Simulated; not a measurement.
# CdF6Zn, PBE: a self-consistent calculation at fixed positions

Program: an electronic-structure code (development build), plane waves with its own PAW datasets. The cell is a known structure type with other elements put in, then strained and with its atoms displaced. It was generated, and needn't be a real material.

## Input

Lengths are in Å, energies in eV and positions fractional. Keys for the starting density, mixing and convergence are left out.

```yaml
crystal:
  lattice:
    - [2.526028, 4.507625, 0.06161]
    - [-2.690498, 4.602582, 0.003084]
    - [0.107807, -3.002918, 4.703764]
  atoms:
    - { symbol: Cd, position: [0.503056, 0.499769, 0.493107] }
    - { symbol: F, position: [0.247464, 0.60788, 0.74422] }
    - { symbol: F, position: [0.918996, 0.235784, 0.789562] }
    - { symbol: F, position: [0.611958, 0.906568, 0.750229] }
    - { symbol: F, position: [0.749924, 0.388277, 0.226542] }
    - { symbol: F, position: [0.097718, 0.782158, 0.275817] }
    - { symbol: F, position: [0.360327, 0.091628, 0.242602] }
    - { symbol: Zn, position: [0.993946, 0.021349, 0.997804] }
kpoints:
  mp_grid: { grid: [4, 4, 4], shift: [0.0, 0.0, 0.0] }
magnetization:
  spin_polarized: false
scf:
  occupations: { method: fermi_dirac }
  lower_state_search: "off"
hamiltonian:
  pseudopotentials: { kind: paw }
  xc: pbe
basis:
  ecutwfc: 420
```

## Result

- Free energy: -16419.1924 eV per cell, -2052.3990 eV per atom (its zero depends on the PAW datasets)
- Energy extrapolated to zero smearing: -16419.0619 eV per cell
- Valence electrons: 74
- k-points at the start of the run: 36
- Spin: not polarised

Electrons near each atom are the smooth valence density's integral over a sphere (radii in Å: Cd 1.40, F 0.96, Zn 1.40). The spheres may overlap, only waves up to 11 Å⁻¹ are summed, and the values aren't ionic charges.

| Atom | Electrons |
|---|---|
| Cd 1 | 18.78 |
| F 2 | 6.62 |
| F 3 | 6.66 |
| F 4 | 6.61 |
| F 5 | 6.65 |
| F 6 | 6.59 |
| F 7 | 6.63 |
| Zn 8 | 12.06 |

Long-wave Fourier components of the smooth valence density, as its integral over the cell times exp(-iG·r), in electrons:

| h k l | d, Å | Re | Im |
|---|---|---|---|
| 0 0 1 | 4.724 | -5.02 | -0.61 |
| 0 1 0 | 4.356 | -3.84 | -1.46 |
| 1 1 -1 | 4.316 | -3.09 | -1.54 |
| 1 0 0 | 4.282 | -4.45 | -0.67 |
| 0 1 -1 | 3.879 | 26.6 | -4.48 |
| 1 1 0 | 3.856 | 27.9 | -2.97 |
| 1 0 -1 | 3.727 | 27.1 | 1.87 |
| 1 0 1 | 2.810 | 18.5 | 2.28 |
| 0 1 1 | 2.789 | 18.0 | -3.95 |
| 1 1 -2 | 2.776 | 18.0 | -3.11 |
| 1 2 -1 | 2.666 | 5.50 | -3.09 |
| 1 -1 0 | 2.607 | 7.29 | 0.91 |
| 2 1 -1 | 2.582 | 3.20 | -2.56 |
| 0 1 -2 | 2.426 | -6.03 | -1.99 |

This state isn't known to be the ground state.
